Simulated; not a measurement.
# Pr2Si4, a composed functional: a self-consistent calculation at fixed positions

Program: an electronic-structure code (development build), plane waves with its own PAW datasets. The cell is a known structure type with other elements put in, at an estimated volume. It was generated, and needn't be a real material.

## Input

Lengths are in Å, energies in eV and positions fractional. Keys for the starting density, mixing and convergence are left out.

```yaml
crystal:
  lattice:
    - [0.0, 4.09867663, 0.0]
    - [4.09867663, 0.0, 0.0]
    - [2.04933832, 2.04933832, -7.39580181]
  atoms:
    - { symbol: Pr, position: [0.0, 0.0, 0.0] }
    - { symbol: Pr, position: [0.75, 0.25, 0.5] }
    - { symbol: Si, position: [0.41, 0.41, 0.18] }
    - { symbol: Si, position: [0.16, 0.66, 0.68] }
    - { symbol: Si, position: [0.34, 0.84, 0.32] }
    - { symbol: Si, position: [0.59, 0.59, 0.82] }
kpoints:
  mp_grid: { grid: [5, 5, 3], shift: [0.5, 0.5, 0.0] }
magnetization:
  spin_polarized: false
scf:
  occupations: { method: gaussian, width: 0.0114 }
  lower_state_search: "off"
hamiltonian:
  pseudopotentials: { kind: paw }
  xc:
    exchange: { pbe: { weight: 1.0, kappa: 0.747, mu: 0.1269 } }
    correlation: pbe
basis:
  ecutwfc: 420
```

## Result

- Free energy: -16149.0536 eV per cell, -2691.5089 eV per atom (its zero depends on the PAW datasets)
- Energy extrapolated to zero smearing: -16149.0525 eV per cell
- Valence electrons: 42
- k-points at the start of the run: 24
- Spin: not polarised

Electrons near each atom are the smooth valence density's integral over a sphere (radii in Å: Pr 1.40, Si 1.40). The spheres may overlap, only waves up to 11 Å⁻¹ are summed, and the values aren't ionic charges.

| Atom | Electrons |
|---|---|
| Pr 1 | 10.42 |
| Pr 2 | 10.42 |
| Si 3 | 3.50 |
| Si 4 | 3.50 |
| Si 5 | 3.50 |
| Si 6 | 3.50 |

Long-wave Fourier components of the smooth valence density, as its integral over the cell times exp(-iG·r), in electrons:

| h k l | d, Å | Re | Im |
|---|---|---|---|
| 0 1 1 | 3.950 | 4.48 | 4.48 |
| 1 0 1 | 3.950 | 4.48 | -4.48 |
| 0 1 0 | 3.950 | 4.48 | -4.48 |
| 1 0 0 | 3.950 | 4.48 | 4.48 |
| 0 0 2 | 3.698 | 9.93 | 0.00 |
| 0 1 2 | 3.152 | 6.23 | -6.23 |
| 0 1 -1 | 3.152 | 6.23 | 6.23 |
| 1 0 2 | 3.152 | 6.23 | 6.23 |
| 1 0 -1 | 3.152 | 6.23 | -6.23 |
| 1 1 0 | 2.698 | 10.5 | 0.00 |
| 1 1 2 | 2.698 | 10.5 | 0.00 |
| 1 -1 1 | 2.698 | 10.5 | 0.00 |
| 1 -1 -1 | 2.698 | 10.5 | 0.00 |
| 0 1 3 | 2.399 | 4.52 | 4.52 |

This state isn't known to be the ground state.
